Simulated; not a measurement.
# P4Au2Y2, r2SCAN: a self-consistent calculation at fixed positions

Program: an electronic-structure code (development build), plane waves with its own PAW datasets. The cell is a known structure type with other elements put in, at an estimated volume. It was generated, and needn't be a real material.

## Input

Lengths are in Å, energies in eV and positions fractional. Keys for the starting density, mixing and convergence are left out.

```yaml
crystal:
  lattice:
    - [2.674302, 2.703173, 0.0]
    - [2.674302, -2.703173, 0.0]
    - [0.0, 0.0, -9.801143]
  atoms:
    - { symbol: P, position: [0.25, 0.25, 0.0] }
    - { symbol: P, position: [0.75, 0.75, 0.0] }
    - { symbol: Au, position: [0.25, 0.25, 0.5] }
    - { symbol: Au, position: [0.75, 0.75, 0.5] }
    - { symbol: "Y", position: [0.25, 0.75, 0.76584] }
    - { symbol: "Y", position: [0.75, 0.25, 0.23416] }
    - { symbol: P, position: [0.25, 0.75, 0.3414] }
    - { symbol: P, position: [0.75, 0.25, 0.6586] }
kpoints:
  mp_grid: { grid: [5, 5, 2], shift: [0.0, 0.0, 0.0] }
magnetization:
  spin_polarized: false
scf:
  occupations: { method: gaussian, width: 0.271 }
  lower_state_search: "off"
hamiltonian:
  pseudopotentials: { kind: paw }
  xc: r2scan
basis:
  ecutwfc: 500
```

## Result

- Free energy: -37088.1846 eV per cell, -4636.0231 eV per atom (its zero depends on the PAW datasets)
- Energy extrapolated to zero smearing: -37088.1395 eV per cell
- Valence electrons: 80
- k-points at the start of the run: 18
- Spin: not polarised

Electrons near each atom are the smooth valence density's integral over a sphere (radii in Å: P 1.39, Au 1.40, Y 1.40). The spheres may overlap, only waves up to 11 Å⁻¹ are summed, and the values aren't ionic charges.

| Atom | Electrons |
|---|---|
| P 1 | 4.40 |
| P 2 | 4.40 |
| Au 3 | 18.41 |
| Au 4 | 18.41 |
| Y 5 | 8.91 |
| Y 6 | 8.91 |
| P 7 | 5.03 |
| P 8 | 5.03 |

Long-wave Fourier components of the smooth valence density, as its integral over the cell times exp(-iG·r), in electrons:

| h k l | d, Å | Re | Im |
|---|---|---|---|
| 0 0 1 | 9.801 | -29.9 | 0.00 |
| 0 0 2 | 4.901 | 19.6 | 0.00 |
| 0 1 1 | 3.545 | -8.22 | 0.00 |
| 0 1 -1 | 3.545 | 8.22 | 0.00 |
| 1 0 1 | 3.545 | 8.22 | 0.00 |
| 1 0 -1 | 3.545 | -8.22 | 0.00 |
| 0 0 3 | 3.267 | -20.2 | 0.00 |
| 0 1 2 | 3.004 | -5.30 | 0.00 |
| 0 1 -2 | 3.004 | 5.30 | 0.00 |
| 1 0 2 | 3.004 | 5.30 | 0.00 |
| 1 0 -2 | 3.004 | -5.30 | 0.00 |
| 1 -1 0 | 2.703 | 12.1 | 0.00 |
| 1 1 0 | 2.674 | -12.0 | 0.00 |
| 1 -1 1 | 2.606 | -17.5 | 0.00 |

This state isn't known to be the ground state.
